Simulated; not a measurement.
# Ba2CaMoO6, a composed functional: a self-consistent calculation at fixed positions

Program: an electronic-structure code (development build), plane waves with its own PAW datasets. The cell is disordered. It was generated, and needn't be a real material.

## Input

Lengths are in Å, energies in eV and positions fractional. Keys for the starting density, mixing and convergence are left out.

```yaml
crystal:
  lattice:
    - [6.034691, -1.007709, -0.615877]
    - [0.13698, 5.201214, 1.043622]
    - [0.210304, 0.654969, 4.79846]
  atoms:
    - { symbol: Ba, position: [0.749973, 0.043605, 0.218622] }
    - { symbol: Ba, position: [0.537734, 0.617966, 0.848666] }
    - { symbol: Ca, position: [0.025315, 0.545163, 0.767323] }
    - { symbol: Mo, position: [0.347275, 0.299592, 0.441274] }
    - { symbol: O, position: [0.704478, 0.411031, 0.440123] }
    - { symbol: O, position: [0.868929, 0.09026, 0.713534] }
    - { symbol: O, position: [0.307206, 0.845421, 0.402745] }
    - { symbol: O, position: [0.008732, 0.383668, 0.38391] }
    - { symbol: O, position: [0.021286, 0.812135, 0.05638] }
    - { symbol: O, position: [0.117336, 0.000887, 0.73437] }
kpoints:
  mp_grid: { grid: [3, 4, 4], shift: [0.0, 0.5, 0.5] }
magnetization:
  spin_polarized: false
scf:
  occupations: { method: fermi_dirac }
  lower_state_search: "off"
hamiltonian:
  pseudopotentials: { kind: paw }
  xc: { exchange: r2scan, correlation: pbesol }
basis:
  ecutwfc: 500
```

## Result

- Free energy: -22158.0643 eV per cell, -2215.8064 eV per atom (its zero depends on the PAW datasets)
- Energy extrapolated to zero smearing: -22157.9994 eV per cell
- Valence electrons: 80
- k-points at the start of the run: 24
- Spin: not polarised

Electrons near each atom are the smooth valence density's integral over a sphere (radii in Å: Ba 1.40, Ca 1.40, Mo 1.40, O 0.95). The spheres may overlap, only waves up to 11 Å⁻¹ are summed, and the values aren't ionic charges.

| Atom | Electrons |
|---|---|
| Ba 1 | 7.54 |
| Ba 2 | 7.55 |
| Ca 3 | 8.61 |
| Mo 4 | 12.46 |
| O 5 | 5.62 |
| O 6 | 5.59 |
| O 7 | 5.54 |
| O 8 | 5.61 |
| O 9 | 5.52 |
| O 10 | 5.58 |

Long-wave Fourier components of the smooth valence density, as its integral over the cell times exp(-iG·r), in electrons:

| h k l | d, Å | Re | Im |
|---|---|---|---|
| 1 0 0 | 6.072 | 9.80 | -2.60 |
| 0 1 0 | 4.965 | -2.88 | -5.54 |
| 0 0 1 | 4.577 | -14.5 | 2.23 |
| 1 -1 0 | 4.131 | 1.54 | -1.91 |
| 0 1 1 | 4.080 | -0.29 | 14.7 |
| 1 0 -1 | 3.708 | 5.15 | -0.86 |
| 1 -1 -1 | 3.629 | 2.78 | -2.53 |
| 1 1 0 | 3.609 | 5.86 | 2.51 |
| 1 0 1 | 3.604 | 5.86 | 14.6 |
| 1 1 1 | 3.188 | 7.33 | 8.76 |
| 2 0 0 | 3.036 | 3.76 | 2.98 |
| 0 1 -1 | 2.929 | 8.68 | 13.7 |
| 2 -1 0 | 2.764 | -16.4 | -3.00 |
| 1 -1 1 | 2.705 | 0.57 | 4.33 |

This state isn't known to be the ground state.
